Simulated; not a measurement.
# HoB2Yb3, RPBE: a self-consistent calculation at fixed positions

Program: an electronic-structure code (development build), plane waves with its own PAW datasets. The cell is a known structure type with other elements put in, at an estimated volume. It was generated, and needn't be a real material.

## Input

Lengths are in Å, energies in eV and positions fractional. Keys for the starting density, mixing and convergence are left out.

```yaml
crystal:
  lattice:
    - [6.122639, 0.0, 0.0]
    - [-3.061319, 5.302362, 0.0]
    - [0.0, 0.0, 3.327761]
  atoms:
    - { symbol: Ho, position: [0.0, 0.0, 0.0] }
    - { symbol: B, position: [0.3333, 0.6667, 0.0] }
    - { symbol: B, position: [0.6666, 0.3333, 0.0] }
    - { symbol: Yb, position: [0.5, 0.0, 0.5] }
    - { symbol: Yb, position: [0.5, 0.5, 0.5] }
    - { symbol: Yb, position: [0.0, 0.5, 0.5] }
kpoints:
  mp_grid: { grid: [4, 4, 5], shift: [0.0, 0.0, 0.0] }
magnetization:
  spin_polarized: false
scf:
  occupations: { method: cold, width: 0.0296 }
  lower_state_search: "off"
hamiltonian:
  pseudopotentials: { kind: paw }
  xc: rpbe
basis:
  ecutwfc: 420
```

## Result

- Free energy: -53060.0351 eV per cell, -8843.3392 eV per atom (its zero depends on the PAW datasets)
- Energy extrapolated to zero smearing: -53060.0375 eV per cell
- Valence electrons: 99
- k-points at the start of the run: 21
- Spin: not polarised

Electrons near each atom are the smooth valence density's integral over a sphere (radii in Å: Ho 1.40, B 1.15, Yb 1.40). The spheres may overlap, only waves up to 11 Å⁻¹ are summed, and the values aren't ionic charges.

| Atom | Electrons |
|---|---|
| Ho 1 | 19.01 |
| B 2 | 2.84 |
| B 3 | 2.84 |
| Yb 4 | 22.44 |
| Yb 5 | 22.43 |
| Yb 6 | 22.43 |

Long-wave Fourier components of the smooth valence density, as its integral over the cell times exp(-iG·r), in electrons:

| h k l | d, Å | Re | Im |
|---|---|---|---|
| 0 1 0 | 5.302 | -5.50 | 0.00 |
| 1 -1 0 | 5.302 | -5.51 | 0.00 |
| 1 0 0 | 5.302 | -5.51 | 0.00 |
| 0 0 1 | 3.328 | -34.3 | 0.00 |
| 1 1 0 | 3.061 | 0.27 | 0.00 |
| 1 -2 0 | 3.061 | 0.27 | 0.00 |
| 2 -1 0 | 3.061 | 0.26 | 0.00 |
| 0 1 1 | 2.819 | 27.5 | 0.00 |
| 0 1 -1 | 2.819 | 27.5 | 0.00 |
| 1 0 1 | 2.819 | 27.5 | 0.00 |
| 1 0 -1 | 2.819 | 27.5 | 0.00 |
| 1 -1 1 | 2.819 | 27.5 | 0.00 |
| 1 -1 -1 | 2.819 | 27.5 | 0.00 |
| 0 2 0 | 2.651 | 56.7 | 0.00 |

This state isn't known to be the ground state.
